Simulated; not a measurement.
# K2NaF6Mo, r2SCAN +U: a self-consistent calculation at fixed positions

Program: an electronic-structure code (development build), plane waves with its own PAW datasets. The cell is strained, with displaced atoms. It was generated, and needn't be a real material.

## Input

Lengths are in Å, energies in eV and positions fractional. Keys for the starting density, mixing and convergence are left out.

```yaml
crystal:
  lattice:
    - [0.013778, 4.219554, 4.331558]
    - [4.479866, -0.086657, 4.431993]
    - [4.385708, 4.225831, 0.007501]
  atoms:
    - { symbol: K, position: [0.255364, 0.255074, 0.245086] }
    - { symbol: K, position: [0.746788, 0.743849, 0.76174] }
    - { symbol: Na, position: [0.496459, 0.497215, 0.499153] }
    - { symbol: F, position: [0.761918, 0.234286, 0.224565] }
    - { symbol: F, position: [0.246239, 0.752695, 0.236746] }
    - { symbol: F, position: [0.236365, 0.745497, 0.764259] }
    - { symbol: F, position: [0.765659, 0.242416, 0.756352] }
    - { symbol: F, position: [0.24131, 0.247445, 0.76352] }
    - { symbol: F, position: [0.757277, 0.768485, 0.228168] }
    - { symbol: Mo, position: [0.00149, 0.995123, 0.991611] }
kpoints:
  mp_grid: { grid: [4, 4, 4], shift: [0.0, 0.5, 0.0] }
magnetization:
  spin_polarized: true
scf:
  occupations: { method: gaussian, width: 0.0278 }
hamiltonian:
  pseudopotentials: { kind: paw }
  xc: r2scan
  hubbard:
    projectors: atomic
    sites: [{ species: Mo, l: d, u_eff: 0.92 }]
    double_counting: amf
basis:
  ecutwfc: 500
```

## Result

- Free energy: -14411.5012 eV per cell, -1441.1501 eV per atom (its zero depends on the PAW datasets)
- Energy extrapolated to zero smearing: -14411.5012 eV per cell
- Valence electrons: 83
- k-points at the start of the run: 32
- Spin: collinear
- Total spin moment of the cell: about 3.0 μB

Electrons near each atom are the smooth valence density's integral over a sphere (radii in Å: K 1.40, Na 1.40, F 0.96, Mo 1.40). The spheres may overlap, only waves up to 11 Å⁻¹ are summed, and the values aren't ionic charges. The spin moments are the program's own, from other spheres that don't overlap.

| Atom | Electrons | Spin moment, μB |
|---|---|---|
| K 1 | 7.78 | 0.00 |
| K 2 | 7.78 | 0.00 |
| Na 3 | 8.46 | 0.00 |
| F 4 | 6.73 | 0.04 |
| F 5 | 6.74 | 0.05 |
| F 6 | 6.73 | 0.04 |
| F 7 | 6.76 | 0.06 |
| F 8 | 6.72 | 0.04 |
| F 9 | 6.74 | 0.05 |
| Mo 10 | 12.60 | 1.64 |

Eigenvalues of the Hubbard occupation matrices (spin up; spin down):

- Mo 10 4d: 0.39 0.41 0.98 0.98 0.98; 0.20 0.21 0.22 0.38 0.40

Long-wave Fourier components of the smooth valence density, as the integral over the cell of the density times exp(-iG·r), in electrons:

| h k l | d, Å | Re | Im |
|---|---|---|---|
| 0 1 0 | 5.137 | 4.29 | 0.19 |
| 1 1 1 | 5.000 | 5.35 | 0.51 |
| 0 0 1 | 4.993 | 7.55 | 0.63 |
| 1 0 0 | 4.982 | 5.07 | -0.34 |
| 0 1 1 | 4.424 | 17.5 | 0.17 |
| 1 1 0 | 4.376 | 17.4 | 1.74 |
| 1 0 1 | 4.265 | 17.3 | 2.10 |
| 1 2 1 | 3.150 | 14.1 | 0.11 |
| 1 -1 0 | 3.099 | 13.8 | 1.47 |
| 0 1 -1 | 3.087 | 13.8 | 1.41 |
| 1 0 -1 | 3.074 | 13.9 | -0.32 |
| 1 1 2 | 3.043 | 13.8 | -0.84 |
| 2 1 1 | 3.022 | 13.4 | 2.44 |
| 0 2 1 | 2.693 | -1.14 | 0.18 |

This state isn't known to be the ground state.
